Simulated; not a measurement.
# Y2Cr2O6, r2SCAN: a self-consistent calculation at fixed positions

Program: an electronic-structure code (development build), plane waves with its own PAW datasets. The cell is a known structure type with other elements put in, at an estimated volume. It was generated, and needn't be a real material.

## Input

Lengths are in Å, energies in eV and positions fractional. Keys for the starting density, mixing and convergence are left out.

```yaml
crystal:
  lattice:
    - [1.80398093, 3.12458366, 0.0]
    - [-1.80398093, 3.12458366, 0.0]
    - [0.0, 0.0, 10.31406758]
  atoms:
    - { symbol: "Y", position: [0.0, 0.0, 0.0] }
    - { symbol: "Y", position: [0.0, 0.0, 0.5] }
    - { symbol: Cr, position: [0.3333, 0.3334, 0.25] }
    - { symbol: Cr, position: [0.6666, 0.6667, 0.75] }
    - { symbol: O, position: [0.0, 0.0, 0.25] }
    - { symbol: O, position: [0.0, 0.0, 0.75] }
    - { symbol: O, position: [0.3333, 0.3334, 0.077] }
    - { symbol: O, position: [0.6666, 0.6667, 0.577] }
    - { symbol: O, position: [0.3333, 0.3334, 0.423] }
    - { symbol: O, position: [0.6667, 0.6667, 0.923] }
kpoints:
  mp_grid: { grid: [6, 6, 2], shift: [0.0, 0.0, 0.0] }
magnetization:
  spin_polarized: false
scf:
  occupations: { method: fermi_dirac }
  lower_state_search: "off"
hamiltonian:
  pseudopotentials: { kind: paw }
  xc: r2scan
basis:
  ecutwfc: 500
```

## Result

- Free energy: -17905.7102 eV per cell, -1790.5710 eV per atom (its zero depends on the PAW datasets)
- Energy extrapolated to zero smearing: -17905.4496 eV per cell
- Valence electrons: 86
- k-points at the start of the run: 40
- Spin: not polarised

Electrons near each atom are the smooth valence density's integral over a sphere (radii in Å: Y 1.40, Cr 1.40, O 0.95). The spheres may overlap, only waves up to 11 Å⁻¹ are summed, and the values aren't ionic charges.

| Atom | Electrons |
|---|---|
| Y 1 | 9.15 |
| Y 2 | 9.15 |
| Cr 3 | 14.36 |
| Cr 4 | 14.36 |
| O 5 | 5.67 |
| O 6 | 5.67 |
| O 7 | 5.89 |
| O 8 | 5.89 |
| O 9 | 5.89 |
| O 10 | 5.89 |

Long-wave Fourier components of the smooth valence density, as the integral over the cell of the density times exp(-iG·r), in electrons:

| h k l | d, Å | Re | Im |
|---|---|---|---|
| 0 0 2 | 5.157 | -5.84 | 0.00 |
| 0 1 0 | 3.125 | 1.40 | 0.01 |
| 1 0 0 | 3.125 | 1.40 | 0.00 |
| 1 1 0 | 3.125 | 1.41 | 0.00 |
| 0 1 1 | 2.990 | -23.5 | 0.01 |
| 0 1 -1 | 2.990 | 23.5 | -0.01 |
| 1 0 1 | 2.990 | -23.5 | 0.00 |
| 1 0 -1 | 2.990 | 23.5 | 0.01 |
| 1 1 1 | 2.990 | 23.5 | 0.00 |
| 1 1 -1 | 2.990 | -23.5 | 0.00 |
| 0 1 2 | 2.672 | 4.70 | 0.00 |
| 0 1 -2 | 2.672 | 4.70 | 0.00 |
| 1 0 2 | 2.672 | 4.70 | 0.00 |
| 1 0 -2 | 2.672 | 4.71 | 0.00 |

This state isn't known to be the ground state. Spin polarisation was switched off, and a magnetic state may lie much lower.
